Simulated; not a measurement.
# Bi2Rh3, PBE: a self-consistent calculation at fixed positions

Program: an electronic-structure code (development build), plane waves with its own PAW datasets. The cell is a known structure type with other elements put in, at an estimated volume. It was generated, and needn't be a real material.

## Input

Lengths are in Å, energies in eV and positions fractional. Keys for the starting density, mixing and convergence are left out.

```yaml
crystal:
  lattice:
    - [4.623557, 0.0, 0.0]
    - [-0.052451, 4.623262, 0.0]
    - [-0.052451, -0.053051, 4.622957]
  atoms:
    - { symbol: Bi, position: [0.25, 0.25, 0.25] }
    - { symbol: Bi, position: [0.75, 0.75, 0.75] }
    - { symbol: Rh, position: [0.5, 0.25, 0.75] }
    - { symbol: Rh, position: [0.75, 0.5, 0.25] }
    - { symbol: Rh, position: [0.25, 0.75, 0.5] }
kpoints:
  mp_grid: { grid: [4, 4, 4], shift: [0.0, 0.0, 0.0] }
magnetization:
  spin_polarized: false
scf:
  occupations: { method: fermi_dirac }
  lower_state_search: "off"
hamiltonian:
  pseudopotentials: { kind: paw }
  xc: pbe
basis:
  ecutwfc: 420
```

## Result

- Free energy: -43999.9982 eV per cell, -8799.9996 eV per atom (its zero depends on the PAW datasets)
- Energy extrapolated to zero smearing: -43999.9534 eV per cell
- Valence electrons: 81
- k-points at the start of the run: 13
- Spin: not polarised

Electrons near each atom are the smooth valence density's integral over a sphere (radii in Å: Bi 1.40, Rh 1.40). The spheres may overlap, only waves up to 11 Å⁻¹ are summed, and the values aren't ionic charges.

| Atom | Electrons |
|---|---|
| Bi 1 | 13.22 |
| Bi 2 | 13.22 |
| Rh 3 | 16.55 |
| Rh 4 | 16.55 |
| Rh 5 | 16.55 |

Long-wave Fourier components of the smooth valence density, as its integral over the cell times exp(-iG·r), in electrons:

| h k l | d, Å | Re | Im |
|---|---|---|---|
| 1 0 0 | 4.623 | -13.8 | 0.00 |
| 0 0 1 | 4.623 | -13.8 | 0.00 |
| 0 1 0 | 4.623 | -13.8 | 0.00 |
| 1 0 -1 | 3.288 | 5.68 | 23.1 |
| 1 -1 0 | 3.288 | 5.68 | -23.1 |
| 0 1 -1 | 3.288 | 5.68 | -23.1 |
| 1 0 1 | 3.250 | -5.62 | 0.00 |
| 1 1 0 | 3.250 | -5.62 | 0.00 |
| 0 1 1 | 3.250 | -5.62 | 0.00 |
| 1 1 -1 | 2.679 | 9.66 | 0.00 |
| 1 -1 1 | 2.679 | 9.66 | 0.00 |
| 1 -1 -1 | 2.679 | 9.66 | 0.00 |
| 1 1 1 | 2.639 | -28.6 | 0.00 |
| 2 0 0 | 2.312 | -19.4 | 0.00 |

This state isn't known to be the ground state.
